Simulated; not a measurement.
# CdSi4P2, PBE: a self-consistent calculation at fixed positions

Program: an electronic-structure code (development build), plane waves with its own PAW datasets. The cell is a known structure type with other elements put in, at an estimated volume. It was generated, and needn't be a real material.

## Input

Lengths are in Å, energies in eV and positions fractional. Keys for the starting density, mixing and convergence are left out.

```yaml
crystal:
  lattice:
    - [2.681414, 4.644344, 0.0]
    - [-2.681414, 4.644344, 0.0]
    - [-2.681414, 1.548112, 8.49091]
  atoms:
    - { symbol: Cd, position: [0.0, 0.0, 0.0] }
    - { symbol: Si, position: [0.3921, 0.2158, 0.1763] }
    - { symbol: Si, position: [0.6079, 0.7842, 0.8237] }
    - { symbol: P, position: [0.0884, 0.8232, 0.2652] }
    - { symbol: P, position: [0.9116, 0.1768, 0.7348] }
    - { symbol: Si, position: [0.208, 0.584, 0.624] }
    - { symbol: Si, position: [0.792, 0.416, 0.376] }
kpoints:
  mp_grid: { grid: [4, 4, 2], shift: [0.0, 0.5, 0.5] }
magnetization:
  spin_polarized: false
scf:
  occupations: { method: gaussian, width: 0.0151 }
  lower_state_search: "off"
hamiltonian:
  pseudopotentials: { kind: paw }
  xc: pbe
total_charge: -1
basis:
  ecutwfc: 420
```

## Result

- Free energy: -12294.6059 eV per cell, -1756.3723 eV per atom (its zero depends on the PAW datasets)
- Energy extrapolated to zero smearing: -12294.6052 eV per cell
- Valence electrons: 47
- k-points at the start of the run: 10
- Spin: not polarised

Electrons near each atom are the smooth valence density's integral over a sphere (radii in Å: Cd 1.40, Si 1.40, P 1.39). The spheres may overlap, only waves up to 11 Å⁻¹ are summed, and the values aren't ionic charges.

| Atom | Electrons |
|---|---|
| Cd 1 | 19.05 |
| Si 2 | 2.66 |
| Si 3 | 2.66 |
| P 4 | 4.30 |
| P 5 | 4.30 |
| Si 6 | 2.60 |
| Si 7 | 2.60 |

Long-wave Fourier components of the smooth valence density, as its integral over the cell times exp(-iG·r), in electrons:

| h k l | d, Å | Re | Im |
|---|---|---|---|
| 0 0 1 | 8.491 | 16.2 | 0.00 |
| 0 1 1 | 4.569 | 19.7 | 0.00 |
| 1 0 0 | 4.569 | 19.6 | 0.00 |
| 1 1 0 | 4.569 | 19.6 | 0.00 |
| 0 1 0 | 4.363 | 16.3 | 0.00 |
| 1 0 -1 | 4.363 | 16.3 | 0.00 |
| 1 1 1 | 4.363 | 16.3 | 0.00 |
| 0 0 2 | 4.245 | 7.77 | 0.00 |
| 0 1 2 | 3.752 | 10.7 | 0.00 |
| 1 0 1 | 3.752 | 10.7 | 0.00 |
| 1 1 -1 | 3.752 | 10.7 | 0.00 |
| 0 1 -1 | 3.432 | 15.5 | 0.00 |
| 1 0 -2 | 3.432 | 15.6 | 0.00 |
| 1 1 2 | 3.432 | 15.6 | 0.00 |

This state isn't known to be the ground state.
